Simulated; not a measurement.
# Tb4Mn4Si4, a composed functional: a self-consistent calculation at fixed positions

Program: an electronic-structure code (development build), plane waves with its own PAW datasets. The cell is strained, with displaced atoms. It was generated, and needn't be a real material.

## Input

Lengths are in Å, energies in eV and positions fractional. Keys for the starting density, mixing and convergence are left out.

```yaml
crystal:
  lattice:
    - [6.927151, -0.041549, -0.026569]
    - [-0.02428, 4.081038, 0.002412]
    - [-0.030301, 0.004707, 7.947756]
  atoms:
    - { symbol: Tb, position: [0.023556, 0.234788, 0.677339] }
    - { symbol: Tb, position: [0.480452, 0.771392, 0.193122] }
    - { symbol: Tb, position: [0.519091, 0.252705, 0.815978] }
    - { symbol: Tb, position: [0.978432, 0.736107, 0.315642] }
    - { symbol: Mn, position: [0.148881, 0.254899, 0.060819] }
    - { symbol: Mn, position: [0.358457, 0.761779, 0.546679] }
    - { symbol: Mn, position: [0.636455, 0.25674, 0.442604] }
    - { symbol: Mn, position: [0.86275, 0.743535, 0.937957] }
    - { symbol: Si, position: [0.27949, 0.249684, 0.385384] }
    - { symbol: Si, position: [0.211697, 0.752883, 0.88251] }
    - { symbol: Si, position: [0.784605, 0.25571, 0.115298] }
    - { symbol: Si, position: [0.727494, 0.751423, 0.622476] }
kpoints:
  mp_grid: { grid: [3, 5, 3], shift: [0.0, 0.0, 0.5] }
magnetization:
  spin_polarized: false
scf:
  occupations: { method: fermi_dirac }
  lower_state_search: "off"
hamiltonian:
  pseudopotentials: { kind: paw }
  xc:
    exchange: { pbe: { weight: 1.0, kappa: 0.602, mu: 0.2454 } }
    correlation: lda
basis:
  ecutwfc: 420
```

## Result

- Free energy: -58477.5543 eV per cell, -4873.1295 eV per atom (its zero depends on the PAW datasets)
- Energy extrapolated to zero smearing: -58476.5678 eV per cell
- Valence electrons: 152
- k-points at the start of the run: 23
- Spin: not polarised

Electrons near each atom are the smooth valence density's integral over a sphere (radii in Å: Tb 1.40, Mn 1.40, Si 1.40). The spheres may overlap, only waves up to 11 Å⁻¹ are summed, and the values aren't ionic charges.

| Atom | Electrons |
|---|---|
| Tb 1 | 16.98 |
| Tb 2 | 16.98 |
| Tb 3 | 16.95 |
| Tb 4 | 16.97 |
| Mn 5 | 14.47 |
| Mn 6 | 14.50 |
| Mn 7 | 14.47 |
| Mn 8 | 14.50 |
| Si 9 | 3.59 |
| Si 10 | 3.51 |
| Si 11 | 3.49 |
| Si 12 | 3.50 |

Long-wave Fourier components of the smooth valence density, as its integral over the cell times exp(-iG·r), in electrons:

| h k l | d, Å | Re | Im |
|---|---|---|---|
| 0 0 1 | 7.948 | -2.06 | -1.35 |
| 1 0 0 | 6.927 | -0.22 | -1.14 |
| 1 0 -1 | 5.242 | 8.85 | -0.87 |
| 1 0 1 | 5.202 | 7.05 | 1.39 |
| 0 1 0 | 4.081 | 1.29 | -0.13 |
| 0 0 2 | 3.974 | -0.80 | 1.77 |
| 0 1 1 | 3.632 | 26.8 | 0.33 |
| 0 1 -1 | 3.629 | -28.2 | -1.24 |
| 1 -1 0 | 3.534 | -1.21 | -2.98 |
| 1 1 0 | 3.498 | -3.09 | -0.53 |
| 2 0 0 | 3.463 | 34.7 | 0.07 |
| 1 0 -2 | 3.458 | 21.9 | 0.86 |
| 1 0 2 | 3.436 | -21.0 | -3.57 |
| 1 -1 -1 | 3.235 | 22.9 | -4.75 |

This state isn't known to be the ground state.
